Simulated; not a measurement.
# MnTa, PBE: a self-consistent calculation at fixed positions

Program: an electronic-structure code (development build), plane waves with its own PAW datasets. The cell is a known structure type with other elements put in, then strained and with its atoms displaced. It was generated, and needn't be a real material.

## Input

Lengths are in Å, energies in eV and positions fractional. Keys for the starting density, mixing and convergence are left out.

```yaml
crystal:
  lattice:
    - [2.950321, -0.019233, -0.02986]
    - [-0.019233, 3.030719, 0.041876]
    - [-0.02986, 0.041876, 2.947304]
  atoms:
    - { symbol: Mn, position: [0.995177, 0.985537, 0.988876] }
    - { symbol: Ta, position: [0.505944, 0.515196, 0.487731] }
kpoints:
  mp_grid: { grid: [6, 6, 6], shift: [0.5, 0.0, 0.0] }
magnetization:
  spin_polarized: false
scf:
  occupations: { method: cold, width: 0.0296 }
  lower_state_search: "off"
hamiltonian:
  pseudopotentials: { kind: paw }
  xc: pbe
basis:
  ecutwfc: 420
```

## Result

- Free energy: -13831.3717 eV per cell, -6915.6858 eV per atom (its zero depends on the PAW datasets)
- Energy extrapolated to zero smearing: -13831.3717 eV per cell
- Valence electrons: 28
- k-points at the start of the run: 108
- Spin: not polarised

Electrons near each atom are the smooth valence density's integral over a sphere (radii in Å: Mn 1.40, Ta 1.40). The spheres may overlap, only waves up to 11 Å⁻¹ are summed, and the values aren't ionic charges.

| Atom | Electrons |
|---|---|
| Mn 1 | 15.34 |
| Ta 2 | 11.69 |

Long-wave Fourier components of the smooth valence density, as its integral over the cell times exp(-iG·r), in electrons:

| h k l | d, Å | Re | Im |
|---|---|---|---|
| 0 1 0 | 3.030 | 3.86 | 1.61 |
| 1 0 0 | 2.950 | 3.89 | 0.56 |
| 0 0 1 | 2.946 | 3.89 | 0.22 |
| 0 1 1 | 2.142 | 11.8 | 1.21 |
| 1 -1 0 | 2.127 | 11.8 | -0.26 |
| 1 0 -1 | 2.106 | 11.6 | -0.74 |
| 1 1 0 | 2.100 | 11.5 | 0.45 |
| 0 1 -1 | 2.083 | 11.4 | -0.47 |
| 1 0 1 | 2.064 | 11.3 | 0.91 |
| 1 -1 -1 | 1.753 | 3.78 | -0.78 |
| 1 1 1 | 1.714 | 3.69 | 1.30 |
| 1 1 -1 | 1.706 | 3.83 | 0.80 |
| 1 -1 1 | 1.697 | 3.80 | -0.25 |
| 0 2 0 | 1.515 | 6.70 | 0.63 |

This state isn't known to be the ground state.
